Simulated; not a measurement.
# Rh2KGe2, PBE: a self-consistent calculation at fixed positions

Program: an electronic-structure code (development build), plane waves with its own PAW datasets. The cell is a known structure type with other elements put in, at an estimated volume. It was generated, and needn't be a real material.

## Input

Lengths are in Å, energies in eV and positions fractional. Keys for the starting density, mixing and convergence are left out.

```yaml
crystal:
  lattice:
    - [0.0, 4.324538, 0.0]
    - [4.324538, 0.0, 0.0]
    - [2.162269, 2.162269, -6.213416]
  atoms:
    - { symbol: Rh, position: [0.75, 0.25, 0.5] }
    - { symbol: Rh, position: [0.25, 0.75, 0.5] }
    - { symbol: K, position: [0.0, 0.0, 0.0] }
    - { symbol: Ge, position: [0.319, 0.319, 0.362] }
    - { symbol: Ge, position: [0.681, 0.681, 0.638] }
kpoints:
  mp_grid: { grid: [5, 5, 3], shift: [0.5, 0.5, 0.0] }
magnetization:
  spin_polarized: false
scf:
  occupations: { method: fermi_dirac, width: 0.065 }
  lower_state_search: "off"
hamiltonian:
  pseudopotentials: { kind: paw }
  xc: pbe
basis:
  ecutwfc: 420
```

## Result

- Free energy: -22934.7709 eV per cell, -4586.9542 eV per atom (its zero depends on the PAW datasets)
- Energy extrapolated to zero smearing: -22934.7432 eV per cell
- Valence electrons: 71
- k-points at the start of the run: 24
- Spin: not polarised

Electrons near each atom are the smooth valence density's integral over a sphere (radii in Å: Rh 1.40, K 1.40, Ge 1.40). The spheres may overlap, only waves up to 11 Å⁻¹ are summed, and the values aren't ionic charges.

| Atom | Electrons |
|---|---|
| Rh 1 | 16.56 |
| Rh 2 | 16.56 |
| K 3 | 7.87 |
| Ge 4 | 13.49 |
| Ge 5 | 13.49 |

Long-wave Fourier components of the smooth valence density, as its integral over the cell times exp(-iG·r), in electrons:

| h k l | d, Å | Re | Im |
|---|---|---|---|
| 0 0 1 | 6.213 | -39.1 | 0.00 |
| 0 1 0 | 4.084 | -3.10 | 0.00 |
| 0 1 1 | 4.084 | -3.10 | 0.00 |
| 1 0 0 | 4.084 | -3.10 | 0.00 |
| 1 0 1 | 4.084 | -3.10 | 0.00 |
| 0 0 2 | 3.107 | 23.8 | 0.00 |
| 1 1 1 | 3.058 | 2.80 | 0.00 |
| 1 -1 0 | 3.058 | 2.80 | 0.00 |
| 0 1 2 | 2.991 | 23.6 | 0.00 |
| 0 1 -1 | 2.991 | 23.6 | 0.00 |
| 1 0 2 | 2.991 | 23.6 | 0.00 |
| 1 0 -1 | 2.991 | 23.6 | 0.00 |
| 1 1 0 | 2.744 | 12.6 | 0.00 |
| 1 1 2 | 2.744 | 12.6 | 0.00 |

This state isn't known to be the ground state.
